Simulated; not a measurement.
# V2O8Li2Bi2NdI, PBE: a self-consistent calculation at fixed positions

Program: an electronic-structure code (development build), plane waves with its own PAW datasets. The cell is a stack of two films. It was generated, and needn't be a real material.

## Input

Lengths are in Å, energies in eV and positions fractional. Keys for the starting density, mixing and convergence are left out.

```yaml
crystal:
  lattice:
    - [3.409135, 0.024852, -0.002664]
    - [-0.744286, -4.541278, -0.006362]
    - [-0.012013, 0.023687, 15.469004]
  atoms:
    - { symbol: V, position: [0.972621, 0.632166, 0.101889] }
    - { symbol: V, position: [0.673984, 0.741514, 0.232417] }
    - { symbol: O, position: [0.673389, 0.88885, 0.115184] }
    - { symbol: O, position: [0.253915, 0.008999, 0.278616] }
    - { symbol: O, position: [0.472302, 0.381262, 0.051296] }
    - { symbol: O, position: [0.996553, 0.477677, 0.207039] }
    - { symbol: Li, position: [0.837526, 0.09179, 0.016755] }
    - { symbol: Li, position: [0.286131, 0.217255, 0.154178] }
    - { symbol: Bi, position: [0.901231, 0.273912, 0.398428] }
    - { symbol: Bi, position: [0.90719, 0.241771, 0.748932] }
    - { symbol: Nd, position: [0.397601, 0.735072, 0.560832] }
    - { symbol: I, position: [0.493516, 0.778403, 0.896072] }
    - { symbol: O, position: [0.445957, 0.263632, 0.476804] }
    - { symbol: O, position: [0.92153, 0.760932, 0.483618] }
    - { symbol: O, position: [0.429808, 0.327893, 0.673622] }
    - { symbol: O, position: [0.977538, 0.709557, 0.657596] }
kpoints:
  mp_grid: { grid: [5, 4, 2], shift: [0.0, 0.5, 0.0] }
magnetization:
  spin_polarized: false
scf:
  occupations: { method: fermi_dirac }
  lower_state_search: "off"
hamiltonian:
  pseudopotentials: { kind: paw }
  xc: pbe
basis:
  ecutwfc: 420
```

## Result

- Free energy: -50411.4689 eV per cell, -3150.7168 eV per atom (its zero depends on the PAW datasets)
- Energy extrapolated to zero smearing: -50411.0943 eV per cell
- Valence electrons: 141
- k-points at the start of the run: 20
- Spin: not polarised

Electrons near each atom are the smooth valence density's integral over a sphere (radii in Å: V 1.40, O 0.95, Li 1.40, Bi 1.40, Nd 1.40, I 1.40). The spheres may overlap, only waves up to 11 Å⁻¹ are summed, and the values aren't ionic charges.

| Atom | Electrons |
|---|---|
| V 1 | 13.55 |
| V 2 | 12.75 |
| O 3 | 5.83 |
| O 4 | 5.54 |
| O 5 | 5.62 |
| O 6 | 5.80 |
| Li 7 | 3.46 |
| Li 8 | 3.90 |
| Bi 9 | 12.85 |
| Bi 10 | 12.76 |
| Nd 11 | 11.96 |
| I 12 | 15.15 |
| O 13 | 5.74 |
| O 14 | 5.74 |
| O 15 | 5.68 |
| O 16 | 5.62 |

Long-wave Fourier components of the smooth valence density, as its integral over the cell times exp(-iG·r), in electrons:

| h k l | d, Å | Re | Im |
|---|---|---|---|
| 0 0 1 | 15.469 | -2.14 | -10.6 |
| 0 0 2 | 7.734 | -2.59 | -15.4 |
| 0 0 3 | 5.156 | -13.2 | -5.50 |
| 0 1 0 | 4.536 | -8.48 | 14.9 |
| 0 1 -1 | 4.356 | -5.84 | 11.1 |
| 0 1 1 | 4.349 | 4.68 | 14.5 |
| 0 1 -2 | 3.918 | -14.4 | -4.96 |
| 0 1 2 | 3.907 | 10.5 | 20.6 |
| 0 0 4 | 3.867 | -1.18 | 11.0 |
| 0 1 -3 | 3.411 | 39.6 | -25.5 |
| 0 1 3 | 3.400 | -37.6 | -10.4 |
| 1 0 0 | 3.360 | 0.31 | 12.1 |
| 1 0 -1 | 3.285 | -13.5 | 13.6 |
| 1 0 1 | 3.282 | -0.23 | -2.35 |

This state isn't known to be the ground state.
